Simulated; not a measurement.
# Na4Zn2Ga2O8, PBE: a self-consistent calculation at fixed positions

Program: an electronic-structure code (development build), plane waves with its own PAW datasets. The cell is a known structure type with other elements put in, at an estimated volume. It was generated, and needn't be a real material.

## Input

Lengths are in Å, energies in eV and positions fractional. Keys for the starting density, mixing and convergence are left out.

```yaml
crystal:
  lattice:
    - [7.090979, 0.0, 0.0]
    - [0.0, 5.495004, 0.0]
    - [-0.009243, 0.0, 5.292972]
  atoms:
    - { symbol: Na, position: [0.746, 0.695, 0.997] }
    - { symbol: Na, position: [0.246, 0.305, 0.497] }
    - { symbol: Na, position: [0.505, 0.177, 0.997] }
    - { symbol: Na, position: [0.005, 0.823, 0.497] }
    - { symbol: Zn, position: [0.003, 0.192, 0.999] }
    - { symbol: Zn, position: [0.503, 0.808, 0.499] }
    - { symbol: Ga, position: [0.245, 0.688, 0.0] }
    - { symbol: Ga, position: [0.745, 0.312, 0.5] }
    - { symbol: O, position: [0.724, 0.601, 0.435] }
    - { symbol: O, position: [0.224, 0.399, 0.935] }
    - { symbol: O, position: [0.556, 0.154, 0.437] }
    - { symbol: O, position: [0.056, 0.846, 0.937] }
    - { symbol: O, position: [0.935, 0.221, 0.359] }
    - { symbol: O, position: [0.435, 0.779, 0.859] }
    - { symbol: O, position: [0.286, 0.689, 0.302] }
    - { symbol: O, position: [0.786, 0.311, 0.802] }
kpoints:
  mp_grid: { grid: [3, 4, 4], shift: [0.5, 0.0, 0.0] }
magnetization:
  spin_polarized: false
scf:
  occupations: { method: fermi_dirac }
  lower_state_search: "off"
hamiltonian:
  pseudopotentials: { kind: paw }
  xc: pbe
basis:
  ecutwfc: 420
```

## Result

- Free energy: -24686.2208 eV per cell, -1542.8888 eV per atom (its zero depends on the PAW datasets)
- Energy extrapolated to zero smearing: -24686.0241 eV per cell
- Valence electrons: 134
- k-points at the start of the run: 21
- Spin: not polarised

Electrons near each atom are the smooth valence density's integral over a sphere (radii in Å: Na 1.40, Zn 1.40, Ga 1.40, O 0.95). The spheres may overlap, only waves up to 11 Å⁻¹ are summed, and the values aren't ionic charges.

| Atom | Electrons |
|---|---|
| Na 1 | 8.37 |
| Na 2 | 8.37 |
| Na 3 | 8.40 |
| Na 4 | 8.40 |
| Zn 5 | 11.85 |
| Zn 6 | 11.85 |
| Ga 7 | 16.26 |
| Ga 8 | 16.26 |
| O 9 | 5.81 |
| O 10 | 5.81 |
| O 11 | 5.82 |
| O 12 | 5.82 |
| O 13 | 5.82 |
| O 14 | 5.82 |
| O 15 | 5.81 |
| O 16 | 5.81 |

Long-wave Fourier components of the smooth valence density, as its integral over the cell times exp(-iG·r), in electrons:

| h k l | d, Å | Re | Im |
|---|---|---|---|
| 0 1 0 | 5.495 | -4.34 | 0.00 |
| 1 1 0 | 4.343 | 16.0 | -9.16 |
| 1 -1 0 | 4.343 | -16.0 | 9.16 |
| 1 0 -1 | 4.245 | 11.4 | -17.2 |
| 1 0 1 | 4.238 | 8.88 | -19.1 |
| 0 1 1 | 3.812 | 0.46 | 7.27 |
| 0 1 -1 | 3.812 | -0.46 | 7.27 |
| 2 0 0 | 3.546 | -5.16 | -1.49 |
| 1 1 -1 | 3.359 | 0.66 | 6.87 |
| 1 -1 -1 | 3.359 | 0.66 | 6.87 |
| 1 1 1 | 3.356 | 4.03 | 5.61 |
| 1 -1 1 | 3.356 | 4.03 | 5.61 |
| 2 1 0 | 2.979 | 38.3 | -1.21 |
| 2 -1 0 | 2.979 | 38.3 | -1.21 |

This state isn't known to be the ground state.
